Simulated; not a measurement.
# Pt2Tl4, r2SCAN: a self-consistent calculation at fixed positions

Program: an electronic-structure code (development build), plane waves with its own PAW datasets. The cell is strained, with displaced atoms. It was generated, and needn't be a real material.

## Input

Lengths are in Å, energies in eV and positions fractional. Keys for the starting density, mixing and convergence are left out.

```yaml
crystal:
  lattice:
    - [-0.055384, 0.045847, 5.588282]
    - [3.363037, -3.459667, 2.732092]
    - [3.442678, 3.483925, -2.799986]
  atoms:
    - { symbol: Pt, position: [0.299341, 0.998668, 0.019956] }
    - { symbol: Pt, position: [0.817428, 0.015191, 0.056611] }
    - { symbol: Tl, position: [0.593069, 0.459465, 0.757357] }
    - { symbol: Tl, position: [0.223772, 0.093173, 0.540097] }
    - { symbol: Tl, position: [0.333236, 0.564179, 0.180995] }
    - { symbol: Tl, position: [0.874444, 0.799265, 0.515594] }
kpoints:
  mp_grid: { grid: [4, 4, 4], shift: [0.0, 0.0, 0.5] }
magnetization:
  spin_polarized: false
scf:
  occupations: { method: fermi_dirac, width: 0.0642 }
  lower_state_search: "off"
hamiltonian:
  pseudopotentials: { kind: paw }
  xc: r2scan
basis:
  ecutwfc: 500
```

## Result

- Free energy: -70907.3499 eV per cell, -11817.8916 eV per atom (its zero depends on the PAW datasets)
- Energy extrapolated to zero smearing: -70907.3324 eV per cell
- Valence electrons: 88
- k-points at the start of the run: 32
- Spin: not polarised

Electrons near each atom are the smooth valence density's integral over a sphere (radii in Å: Pt 1.40, Tl 1.40). The spheres may overlap, only waves up to 11 Å⁻¹ are summed, and the values aren't ionic charges.

| Atom | Electrons |
|---|---|
| Pt 1 | 17.03 |
| Pt 2 | 17.08 |
| Tl 3 | 11.36 |
| Tl 4 | 11.44 |
| Tl 5 | 11.44 |
| Tl 6 | 11.34 |

Long-wave Fourier components of the smooth valence density, as its integral over the cell times exp(-iG·r), in electrons:

| h k l | d, Å | Re | Im |
|---|---|---|---|
| 0 0 1 | 4.893 | 13.7 | -2.66 |
| 0 1 0 | 4.858 | 21.9 | 4.08 |
| 1 0 0 | 4.399 | -2.88 | -6.13 |
| 1 0 -1 | 4.361 | -1.14 | 1.88 |
| 1 1 -1 | 4.330 | 1.89 | 1.56 |
| 1 1 0 | 4.276 | 10.9 | 1.12 |
| 0 1 -1 | 3.494 | 6.75 | 1.91 |
| 0 1 1 | 3.402 | 16.0 | -7.87 |
| 2 1 -1 | 2.793 | 6.13 | 11.3 |
| 1 -1 0 | 2.738 | 14.8 | -5.90 |
| 1 0 1 | 2.729 | -11.2 | -4.18 |
| 1 1 -2 | 2.716 | -17.7 | 1.31 |
| 1 -1 -1 | 2.706 | -22.7 | 4.70 |
| 1 0 -2 | 2.701 | 15.2 | -1.89 |

This state isn't known to be the ground state.
